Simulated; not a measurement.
# NiTe, PBE: a self-consistent calculation at fixed positions

Program: an electronic-structure code (development build), plane waves with its own PAW datasets. The cell is a known structure type with other elements put in, at an estimated volume. It was generated, and needn't be a real material.

## Input

Lengths are in Å, energies in eV and positions fractional. Keys for the starting density, mixing and convergence are left out.

```yaml
crystal:
  lattice:
    - [0.0, 2.83050098, 2.83050098]
    - [2.83050098, 0.0, 2.83050098]
    - [2.83050098, 2.83050098, 0.0]
  atoms:
    - { symbol: Ni, position: [0.0, 0.0, 0.0], spin: 2.0 }
    - { symbol: Te, position: [0.5, 0.5, 0.5] }
kpoints:
  mp_grid: { grid: [6, 6, 6], shift: [0.0, 0.0, 0.0] }
magnetization:
  spin_polarized: true
scf:
  occupations: { method: fermi_dirac, width: 0.055 }
hamiltonian:
  pseudopotentials: { kind: paw }
  xc: pbe
basis:
  ecutwfc: 420
```

## Result

- Free energy: -12819.4547 eV per cell, -6409.7273 eV per atom (its zero depends on the PAW datasets)
- Energy extrapolated to zero smearing: -12819.4454 eV per cell
- Valence electrons: 34
- k-points at the start of the run: 16
- Spin: collinear, with every site's spin moment under 0.01 μB

Electrons near each atom are the smooth valence density's integral over a sphere (radii in Å: Ni 1.38, Te 1.40). The spheres may overlap, only waves up to 11 Å⁻¹ are summed, and the values aren't ionic charges.

| Atom | Electrons |
|---|---|
| Ni 1 | 17.18 |
| Te 2 | 14.00 |

Long-wave Fourier components of the smooth valence density, as the integral over the cell of the density times exp(-iG·r), in electrons:

| h k l | d, Å | Re | Im |
|---|---|---|---|
| 0 0 1 | 3.268 | 4.10 | 0.00 |
| 0 1 0 | 3.268 | 4.10 | 0.00 |
| 1 0 0 | 3.268 | 4.10 | 0.00 |
| 1 1 1 | 3.268 | 4.10 | 0.00 |
| 0 1 1 | 2.830 | 22.0 | 0.00 |
| 1 0 1 | 2.830 | 22.0 | 0.00 |
| 1 1 0 | 2.830 | 22.0 | 0.00 |
| 1 2 1 | 2.002 | 16.5 | 0.00 |
| 2 1 1 | 2.002 | 16.5 | 0.00 |
| 0 1 -1 | 2.002 | 16.5 | 0.00 |
| 1 0 -1 | 2.002 | 16.5 | 0.00 |
| 1 1 2 | 2.002 | 16.5 | 0.00 |
| 1 -1 0 | 2.002 | 16.5 | 0.00 |
| 1 1 -1 | 1.707 | 4.34 | 0.00 |

This state isn't known to be the ground state.
